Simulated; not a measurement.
# WC, B3LYP: a self-consistent calculation at fixed positions

Program: an electronic-structure code (development build), plane waves with its own PAW datasets. The cell matches entry 2102271 of the Crystallography Open Database, at 0.996 times its volume per atom.

## Input

Lengths are in Å, energies in eV and positions fractional. Keys for the starting density, mixing and convergence are left out.

```yaml
crystal:
  lattice:
    - [1.446636, 2.505645, 0.0]
    - [-1.446636, 2.505645, 0.0]
    - [0.0, 0.0, 2.825668]
  atoms:
    - { symbol: W, position: [0.0, 0.0, 0.0] }
    - { symbol: C, position: [0.66667, 0.66666, 0.5] }
kpoints:
  mp_grid: { grid: [5, 5, 4], shift: [0, 0, 0] }
magnetization:
  spin_polarized: false
scf:
  occupations: { method: gaussian, width: 0.1426 }
hamiltonian:
  pseudopotentials: { kind: paw }
  xc: b3lyp
basis:
  ecutwfc: 420
```

## Result

The hybrid ran on the mesh above. Its free energy and density were then corrected to a 7×7×6 mesh, by adding the change that a BLYP run showed between the two meshes.

- Free energy: -10649.4508 eV per cell, -5324.7254 eV per atom (its zero depends on the PAW datasets)
- Valence electrons: 18
- k-points at the start of the run: 15
- Spin: not polarised

Electrons near each atom are the smooth valence density's integral over a sphere (radii in Å: W 1.40, C 1.06). The spheres may overlap, only waves up to 11 Å⁻¹ are summed, and the values aren't ionic charges.

| Atom | Electrons |
|---|---|
| W 1 | 13.02 |
| C 2 | 4.17 |

Long-wave Fourier components of the smooth valence density, as its integral over the cell times exp(-iG·r), in electrons:

| h k l | d, Å | Re | Im |
|---|---|---|---|
| 0 0 1 | 2.826 | 4.55 | 0.00 |
| 0 1 0 | 2.506 | 4.79 | 1.64 |
| 1 0 0 | 2.506 | 4.79 | 1.64 |
| 1 1 0 | 2.506 | 4.79 | -1.64 |
| 0 1 1 | 1.875 | 3.88 | -0.94 |
| 0 1 -1 | 1.875 | 3.88 | -0.94 |
| 1 0 1 | 1.875 | 3.88 | -0.94 |
| 1 0 -1 | 1.875 | 3.88 | -0.94 |
| 1 1 1 | 1.875 | 3.88 | 0.94 |
| 1 1 -1 | 1.875 | 3.88 | 0.94 |
| 1 2 0 | 1.447 | 2.01 | 0.00 |
| 1 -1 0 | 1.447 | 2.01 | 0.00 |
| 2 1 0 | 1.447 | 2.01 | 0.00 |
| 0 0 2 | 1.413 | 1.83 | 0.00 |

This state isn't known to be the ground state.
